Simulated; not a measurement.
# La2Au2Sn2, LDA with spin-orbit coupling: a self-consistent calculation at fixed positions

Program: an electronic-structure code (development build), plane waves with its own PAW datasets. The cell is a known structure type with other elements put in, at an estimated volume. It was generated, and needn't be a real material.

## Input

Lengths are in Å, energies in eV and positions fractional. Keys for the starting density, mixing and convergence are left out.

```yaml
crystal:
  lattice:
    - [4.696881, 0.0, 0.0]
    - [-2.34844, 4.067623, 0.0]
    - [0.0, 0.0, 8.59007]
  atoms:
    - { symbol: La, position: [0.0, 0.0, 0.0096] }
    - { symbol: La, position: [0.0, 0.0, 0.5096] }
    - { symbol: Au, position: [0.3333, 0.6667, 0.25] }
    - { symbol: Au, position: [0.6666, 0.3333, 0.75] }
    - { symbol: Sn, position: [0.3333, 0.6667, 0.7773] }
    - { symbol: Sn, position: [0.6666, 0.3333, 0.2773] }
kpoints:
  mp_grid: { grid: [5, 5, 2], shift: [0.0, 0.0, 0.0] }
magnetization:
  noncollinear: true
  spin_orbit: true
scf:
  occupations: { method: methfessel_paxton, width: 0.0321 }
hamiltonian:
  pseudopotentials: { kind: paw_fr }
  xc: lda
basis:
  ecutwfc: 420
```

## Result

- Free energy: -49732.6789 eV per cell, -8288.7798 eV per atom (its zero depends on the PAW datasets)
- Energy extrapolated to zero smearing: -49732.6789 eV per cell
- Valence electrons: 88
- k-points at the start of the run: 18
- Spin: spinor wavefunctions, with every site's spin moment under 0.01 μB

Electrons near each atom are the smooth valence density's integral over a sphere (radii in Å: La 1.40, Au 1.40, Sn 1.40). The spheres may overlap, only waves up to 11 Å⁻¹ are summed, and the values aren't ionic charges.

| Atom | Electrons |
|---|---|
| La 1 | 8.11 |
| La 2 | 8.11 |
| Au 3 | 17.91 |
| Au 4 | 17.91 |
| Sn 5 | 12.44 |
| Sn 6 | 12.44 |

Long-wave Fourier components of the smooth valence density, as its integral over the cell times exp(-iG·r), in electrons:

| h k l | d, Å | Re | Im |
|---|---|---|---|
| 0 0 2 | 4.295 | -36.8 | 5.55 |
| 0 1 0 | 4.068 | -12.7 | 0.00 |
| 1 -1 0 | 4.068 | -12.7 | -0.01 |
| 1 0 0 | 4.068 | -12.7 | -0.01 |
| 0 1 1 | 3.676 | 7.30 | 2.89 |
| 0 1 -1 | 3.676 | -7.30 | 2.89 |
| 1 -1 1 | 3.676 | 7.30 | 2.89 |
| 1 -1 -1 | 3.676 | -7.30 | 2.89 |
| 1 0 1 | 3.676 | -7.30 | -2.89 |
| 1 0 -1 | 3.676 | 7.30 | -2.89 |
| 0 1 2 | 2.953 | 26.7 | -3.65 |
| 0 1 -2 | 2.953 | 26.7 | 3.65 |
| 1 0 2 | 2.953 | 26.7 | -3.64 |
| 1 0 -2 | 2.953 | 26.7 | 3.66 |

This state isn't known to be the ground state.
